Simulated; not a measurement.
# Nd2In6Cr2, PBE: a self-consistent calculation at fixed positions

Program: an electronic-structure code (development build), plane waves with its own PAW datasets. The cell is a known structure type with other elements put in, at an estimated volume. It was generated, and needn't be a real material.

## Input

Lengths are in Å, energies in eV and positions fractional. Keys for the starting density, mixing and convergence are left out.

```yaml
crystal:
  lattice:
    - [6.69119339, 0.0, 0.0]
    - [-3.34559669, 5.79474569, 0.0]
    - [0.0, 0.0, 6.21609088]
  atoms:
    - { symbol: Nd, position: [0.3333, 0.6667, 0.75], spin: 3.0 }
    - { symbol: Nd, position: [0.6666, 0.3333, 0.25], spin: -3.0 }
    - { symbol: In, position: [0.19322, 0.3864, 0.25], spin: 0.0 }
    - { symbol: In, position: [0.80682, 0.19322, 0.75], spin: 0.0 }
    - { symbol: In, position: [0.6136, 0.80682, 0.25], spin: 0.0 }
    - { symbol: In, position: [0.80678, 0.6136, 0.75], spin: 0.0 }
    - { symbol: In, position: [0.19318, 0.80678, 0.25], spin: 0.0 }
    - { symbol: In, position: [0.3864, 0.19318, 0.75], spin: 0.0 }
    - { symbol: Cr, position: [0.0, 0.0, 0.0], spin: 3.0 }
    - { symbol: Cr, position: [0.0, 0.0, 0.5], spin: -3.0 }
kpoints:
  mp_grid: { grid: [3, 3, 3], shift: [0.0, 0.0, 0.0] }
magnetization:
  spin_polarized: true
scf:
  occupations: { method: cold, width: 0.0905 }
hamiltonian:
  pseudopotentials: { kind: paw }
  xc: pbe
basis:
  ecutwfc: 420
```

## Result

- Free energy: -55004.7341 eV per cell, -5500.4734 eV per atom (its zero depends on the PAW datasets)
- Energy extrapolated to zero smearing: -55004.7348 eV per cell
- Valence electrons: 134
- k-points at the start of the run: 14
- Spin: collinear
- Total spin moment of the cell: about 0.0 μB

Electrons near each atom are the smooth valence density's integral over a sphere (radii in Å: Nd 1.40, In 1.40, Cr 1.40). The spheres may overlap, only waves up to 11 Å⁻¹ are summed, and the values aren't ionic charges. The spin moments are the program's own, from other spheres that don't overlap.

| Atom | Electrons | Spin moment, μB |
|---|---|---|
| Nd 1 | 11.53 | 3.44 |
| Nd 2 | 11.53 | -3.44 |
| In 3 | 11.61 | 0.00 |
| In 4 | 11.61 | 0.00 |
| In 5 | 11.61 | 0.00 |
| In 6 | 11.61 | 0.00 |
| In 7 | 11.61 | 0.00 |
| In 8 | 11.61 | 0.00 |
| Cr 9 | 13.16 | 3.02 |
| Cr 10 | 13.16 | -3.02 |

Long-wave Fourier components of the smooth valence density, as its integral over the cell times exp(-iG·r), in electrons:

| h k l | d, Å | Re | Im |
|---|---|---|---|
| 0 1 0 | 5.795 | 12.6 | 0.00 |
| 1 0 0 | 5.795 | 12.5 | 0.00 |
| 1 -1 0 | 5.795 | 12.5 | 0.00 |
| 0 1 1 | 4.239 | 7.58 | 0.00 |
| 0 1 -1 | 4.239 | -7.58 | 0.00 |
| 1 0 1 | 4.239 | -7.59 | 0.01 |
| 1 0 -1 | 4.239 | 7.59 | 0.00 |
| 1 -1 1 | 4.239 | 7.59 | -0.01 |
| 1 -1 -1 | 4.239 | -7.59 | 0.00 |
| 1 1 0 | 3.346 | 22.3 | 0.01 |
| 1 -2 0 | 3.346 | 22.3 | 0.01 |
| 2 -1 0 | 3.346 | 22.3 | 0.01 |
| 0 0 2 | 3.108 | -41.2 | -0.02 |
| 0 2 0 | 2.897 | -7.94 | 0.00 |

This state isn't known to be the ground state. An open f shell has many self-consistent states, and a run often ends in a higher one.
